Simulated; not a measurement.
# K2Co2Bi2, a composed functional: a self-consistent calculation at fixed positions

Program: an electronic-structure code (development build), plane waves with its own PAW datasets. The cell is disordered. It was generated, and needn't be a real material.

## Input

Lengths are in Å, energies in eV and positions fractional. Keys for the starting density, mixing and convergence are left out.

```yaml
crystal:
  lattice:
    - [6.183376, -0.5006, -0.767102]
    - [0.058754, 5.018368, -0.301026]
    - [0.003511, -1.151455, 6.515872]
  atoms:
    - { symbol: K, position: [0.856634, 0.752838, 0.385484] }
    - { symbol: K, position: [0.384818, 0.218471, 0.331462] }
    - { symbol: Co, position: [0.286506, 0.970149, 0.732576] }
    - { symbol: Co, position: [0.596507, 0.401602, 0.936433] }
    - { symbol: Bi, position: [0.184586, 0.599536, 0.001936] }
    - { symbol: Bi, position: [0.810107, 0.914448, 0.907] }
kpoints:
  mp_grid: { grid: [3, 4, 3], shift: [0.0, 0.0, 0.5] }
magnetization:
  spin_polarized: false
scf:
  occupations: { method: methfessel_paxton, width: 0.0342 }
  lower_state_search: "off"
hamiltonian:
  pseudopotentials: { kind: paw }
  xc: { exchange: { b88: 0.24, rpbe: 0.76 }, correlation: vwn5 }
basis:
  ecutwfc: 420
```

## Result

- Free energy: -38481.4001 eV per cell, -6413.5667 eV per atom (its zero depends on the PAW datasets)
- Energy extrapolated to zero smearing: -38481.4004 eV per cell
- Valence electrons: 82
- k-points at the start of the run: 19
- Spin: not polarised

Electrons near each atom are the smooth valence density's integral over a sphere (radii in Å: K 1.40, Co 1.39, Bi 1.40). The spheres may overlap, only waves up to 11 Å⁻¹ are summed, and the values aren't ionic charges.

| Atom | Electrons |
|---|---|
| K 1 | 7.87 |
| K 2 | 7.85 |
| Co 3 | 16.06 |
| Co 4 | 16.19 |
| Bi 5 | 12.86 |
| Bi 6 | 12.85 |

Long-wave Fourier components of the smooth valence density, as its integral over the cell times exp(-iG·r), in electrons:

| h k l | d, Å | Re | Im |
|---|---|---|---|
| 0 0 1 | 6.385 | 27.0 | 17.3 |
| 1 0 0 | 6.191 | -7.81 | -5.32 |
| 0 1 0 | 4.870 | 4.55 | 6.89 |
| 1 0 -1 | 4.749 | -8.43 | 10.4 |
| 0 1 -1 | 4.420 | -10.8 | -12.7 |
| 1 0 1 | 4.192 | 1.07 | 1.80 |
| 1 -1 0 | 4.004 | 6.48 | -24.2 |
| 1 1 0 | 3.673 | 4.54 | 12.5 |
| 1 1 -1 | 3.607 | 5.07 | 3.23 |
| 1 -1 1 | 3.588 | 5.72 | -0.86 |
| 0 1 1 | 3.488 | -16.2 | 12.5 |
| 1 -1 -1 | 3.226 | -9.20 | 8.24 |
| 0 0 2 | 3.193 | 5.88 | 23.6 |
| 2 0 0 | 3.095 | -19.1 | 3.55 |

This state isn't known to be the ground state.
